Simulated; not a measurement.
# K4HgP2C, HSE06: a self-consistent calculation at fixed positions

Program: an electronic-structure code (development build), plane waves with its own PAW datasets. The cell is a crystal's, with a point defect. It was generated, and needn't be a real material.

## Input

Lengths are in Å, energies in eV and positions fractional. Keys for the starting density, mixing and convergence are left out.

```yaml
crystal:
  lattice:
    - [2.713677, 4.859056, -0.040692]
    - [-2.847861, 4.936527, -0.026467]
    - [0.022173, -3.326674, 9.06934]
  atoms:
    - { symbol: K, position: [0.381388, 0.340826, 0.151327] }
    - { symbol: K, position: [0.615581, 0.626316, 0.850694] }
    - { symbol: Hg, position: [0.992855, 0.018951, 0.01986] }
    - { symbol: P, position: [0.089739, 0.085716, 0.272438] }
    - { symbol: P, position: [0.891428, 0.912328, 0.745379] }
    - { symbol: K, position: [0.203559, 0.200958, 0.619401] }
    - { symbol: K, position: [0.795839, 0.805055, 0.374173] }
    - { symbol: C, position: [0.490331, 0.637015, 0.525909] }
kpoints:
  mp_grid: { grid: [3, 3, 1], shift: [0, 0, 0] }
magnetization:
  spin_polarized: false
scf:
  occupations: { method: fermi_dirac }
hamiltonian:
  pseudopotentials: { kind: paw }
  xc: hse06
basis:
  ecutwfc: 420
```

## Result

The hybrid ran on the mesh above. Its free energy and density were then corrected to a 4×4×2 mesh, by adding the change that a PBE run showed between the two meshes.

- Free energy: -21729.4216 eV per cell, -2716.1777 eV per atom (its zero depends on the PAW datasets)
- Valence electrons: 70
- k-points at the start of the run: 5
- Spin: not polarised

Electrons near each atom are the smooth valence density's integral over a sphere (radii in Å: K 1.40, Hg 1.40, P 1.39, C 1.06). The spheres may overlap, only waves up to 11 Å⁻¹ are summed, and the values aren't ionic charges.

| Atom | Electrons |
|---|---|
| K 1 | 7.85 |
| K 2 | 7.85 |
| Hg 3 | 18.80 |
| P 4 | 4.46 |
| P 5 | 4.25 |
| K 6 | 7.87 |
| K 7 | 7.84 |
| C 8 | 3.02 |

Long-wave Fourier components of the smooth valence density, as its integral over the cell times exp(-iG·r), in electrons:

| h k l | d, Å | Re | Im |
|---|---|---|---|
| 0 0 1 | 9.046 | 11.8 | -1.95 |
| 1 1 -1 | 4.830 | 11.1 | 2.18 |
| 0 1 0 | 4.814 | 16.2 | -0.46 |
| 1 0 0 | 4.697 | 12.6 | 0.78 |
| 0 1 -1 | 4.606 | 13.3 | -0.84 |
| 1 1 0 | 4.585 | 9.41 | -3.31 |
| 1 0 -1 | 4.523 | 12.1 | 4.04 |
| 0 0 2 | 4.523 | 7.98 | -4.19 |
| 1 1 -2 | 3.996 | 9.93 | -1.15 |
| 0 1 1 | 3.965 | 5.67 | -7.07 |
| 1 0 1 | 3.886 | 7.74 | -1.41 |
| 0 1 -2 | 3.638 | 29.2 | 3.35 |
| 1 1 1 | 3.611 | 28.1 | 0.48 |
| 1 0 -2 | 3.607 | 28.3 | 2.25 |

This state isn't known to be the ground state.
